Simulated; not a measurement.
# Se8La4Cu4, r2SCAN: a self-consistent calculation at fixed positions

Program: an electronic-structure code (development build), plane waves with its own PAW datasets. The cell matches entry 1532579 of the Crystallography Open Database, at 1.033 times its volume per atom.

## Input

Lengths are in Å, energies in eV and positions fractional. Keys for the starting density, mixing and convergence are left out.

```yaml
crystal:
  lattice:
    - [6.887629, 0.0, 0.0]
    - [0.0, 7.663399, 0.0]
    - [-0.959802, 0.0, 7.219315]
  atoms:
    - { symbol: Se, position: [0.58664, 0.27418, 0.00057] }
    - { symbol: Se, position: [0.41336, 0.77418, 0.49943] }
    - { symbol: Se, position: [0.41336, 0.72582, 0.99943] }
    - { symbol: Se, position: [0.58664, 0.22582, 0.50057] }
    - { symbol: La, position: [0.30828, 0.04995, 0.19935] }
    - { symbol: La, position: [0.69172, 0.54995, 0.30065] }
    - { symbol: La, position: [0.69172, 0.95005, 0.80065] }
    - { symbol: La, position: [0.30828, 0.45005, 0.69935] }
    - { symbol: Se, position: [0.09587, 0.38951, 0.27735] }
    - { symbol: Se, position: [0.90413, 0.88951, 0.22265] }
    - { symbol: Se, position: [0.90413, 0.61049, 0.72265] }
    - { symbol: Se, position: [0.09587, 0.11049, 0.77735] }
    - { symbol: Cu, position: [0.072, 0.6621, 0.0522] }
    - { symbol: Cu, position: [0.928, 0.1621, 0.4478] }
    - { symbol: Cu, position: [0.928, 0.3379, 0.9478] }
    - { symbol: Cu, position: [0.072, 0.8379, 0.5522] }
kpoints:
  mp_grid: { grid: [3, 3, 3], shift: [0.5, 0.0, 0.5] }
magnetization:
  spin_polarized: false
scf:
  occupations: { method: fermi_dirac }
  lower_state_search: "off"
hamiltonian:
  pseudopotentials: { kind: paw }
  xc: r2scan
basis:
  ecutwfc: 500
```

## Result

- Free energy: -95433.2871 eV per cell, -5964.5804 eV per atom (its zero depends on the PAW datasets)
- Energy extrapolated to zero smearing: -95433.2869 eV per cell
- Valence electrons: 248
- k-points at the start of the run: 10
- Spin: not polarised

Electrons near each atom are the smooth valence density's integral over a sphere (radii in Å: Se 1.40, La 1.40, Cu 1.40). The spheres may overlap, only waves up to 11 Å⁻¹ are summed, and the values aren't ionic charges.

| Atom | Electrons |
|---|---|
| Se 1 | 15.21 |
| Se 2 | 15.21 |
| Se 3 | 15.21 |
| Se 4 | 15.21 |
| La 5 | 8.12 |
| La 6 | 8.12 |
| La 7 | 8.12 |
| La 8 | 8.12 |
| Se 9 | 15.15 |
| Se 10 | 15.15 |
| Se 11 | 15.15 |
| Se 12 | 15.15 |
| Cu 13 | 18.44 |
| Cu 14 | 18.44 |
| Cu 15 | 18.44 |
| Cu 16 | 18.44 |

Long-wave Fourier components of the smooth valence density, as its integral over the cell times exp(-iG·r), in electrons:

| h k l | d, Å | Re | Im |
|---|---|---|---|
| 1 0 0 | 6.828 | 50.0 | 0.00 |
| 0 1 1 | 5.255 | -26.5 | 0.00 |
| 0 1 -1 | 5.255 | -26.5 | 0.00 |
| 1 1 0 | 5.098 | 25.5 | 0.00 |
| 1 -1 0 | 5.098 | -25.5 | 0.00 |
| 1 1 -1 | 4.372 | -25.6 | 0.00 |
| 1 -1 -1 | 4.372 | -25.6 | 0.00 |
| 1 1 1 | 3.984 | -12.2 | 0.00 |
| 1 -1 1 | 3.984 | -12.2 | 0.00 |
| 0 2 0 | 3.832 | -49.7 | 0.00 |
| 0 0 2 | 3.610 | 35.8 | 0.00 |
| 2 0 0 | 3.414 | 62.6 | 0.00 |
| 0 2 1 | 3.385 | 17.3 | 0.00 |
| 0 2 -1 | 3.385 | -17.3 | 0.00 |

This state isn't known to be the ground state.
